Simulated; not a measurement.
# In2Ru3S2Se, PBE: a self-consistent calculation at fixed positions

Program: an electronic-structure code (development build), plane waves with its own PAW datasets. The cell is a crystal's, with a point defect. It was generated, and needn't be a real material.

## Input

Lengths are in Å, energies in eV and positions fractional. Keys for the starting density, mixing and convergence are left out.

```yaml
crystal:
  lattice:
    - [0.040996, -3.192047, 4.647991]
    - [2.72916, -1.850908, -4.731164]
    - [3.14312, 1.828161, 4.766934]
  atoms:
    - { symbol: In, position: [0.01671, 0.0082, 0.998311] }
    - { symbol: Ru, position: [0.001118, 0.506492, 0.493784], spin: 2, spin_axis: [0.52425, 0.30493, 0.7951] }
    - { symbol: Ru, position: [0.499963, 0.996031, 0.498712], spin: -2, spin_axis: [0.52425, 0.30493, 0.7951] }
    - { symbol: Ru, position: [0.000942, 0.005792, 0.486797], spin: 2, spin_axis: [0.52425, 0.30493, 0.7951] }
    - { symbol: S, position: [0.727549, 0.267943, 0.82893] }
    - { symbol: S, position: [0.281004, 0.721504, 0.163572] }
    - { symbol: In, position: [0.518193, 0.507936, 0.497211] }
    - { symbol: Se, position: [0.048854, 0.39039, 0.898449] }
kpoints:
  mp_grid: { grid: [4, 4, 4], shift: [0.0, 0.0, 0.5] }
magnetization:
  noncollinear: true
  spin_orbit: false
scf:
  occupations: { method: gaussian, width: 0.0216 }
hamiltonian:
  pseudopotentials: { kind: paw }
  xc: pbe
total_charge: 1
basis:
  ecutwfc: 420
```

## Result

- Free energy: -36112.7777 eV per cell, -4514.0972 eV per atom (its zero depends on the PAW datasets)
- Energy extrapolated to zero smearing: -36112.7770 eV per cell
- Valence electrons: 101
- k-points at the start of the run: 32
- Spin: spinor wavefunctions
- Total spin moment of the cell: about (0.2, 0.1, 0.3) μB

Electrons near each atom are the smooth valence density's integral over a sphere (radii in Å: In 1.40, Ru 1.40, S 1.32, Se 1.40). The spheres may overlap, only waves up to 11 Å⁻¹ are summed, and the values aren't ionic charges. The spin moments are the program's own, under a smooth weight round each atom that overlaps its neighbours', so an atom can show some of a neighbour's spin and they needn't add up to the total.

| Atom | Electrons | Spin moment (x, y, z), μB |
|---|---|---|
| In 1 | 11.46 | 0.00, 0.00, 0.00 |
| Ru 2 | 15.13 | 0.04, 0.03, 0.06 |
| Ru 3 | 15.17 | 0.08, 0.05, 0.12 |
| Ru 4 | 15.43 | 0.05, 0.03, 0.08 |
| S 5 | 6.49 | 0.00, 0.00, 0.00 |
| S 6 | 5.80 | 0.00, 0.00, 0.00 |
| In 7 | 11.49 | 0.00, 0.00, 0.00 |
| Se 8 | 16.36 | 0.00, 0.00, 0.00 |

Long-wave Fourier components of the smooth valence density, as its integral over the cell times exp(-iG·r), in electrons:

| h k l | d, Å | Re | Im |
|---|---|---|---|
| 0 0 1 | 4.915 | -24.1 | 6.34 |
| 0 1 0 | 4.714 | 1.38 | -8.11 |
| 1 -1 1 | 4.710 | -1.23 | 4.04 |
| 1 0 0 | 4.656 | 24.0 | -4.04 |
| 0 1 -1 | 4.205 | -13.0 | -1.68 |
| 1 0 1 | 4.093 | 11.6 | 1.14 |
| 1 -1 0 | 4.037 | -7.20 | 10.1 |
| 1 -1 2 | 2.994 | -1.28 | -2.68 |
| 1 0 -1 | 2.944 | 15.3 | -9.54 |
| 0 1 1 | 2.933 | 6.56 | -11.5 |
| 1 -2 1 | 2.881 | 15.3 | -12.3 |
| 1 1 0 | 2.876 | -0.04 | -6.48 |
| 2 -1 1 | 2.819 | 1.27 | 3.69 |
| 0 1 -2 | 2.574 | -3.12 | 4.95 |

This state isn't known to be the ground state.
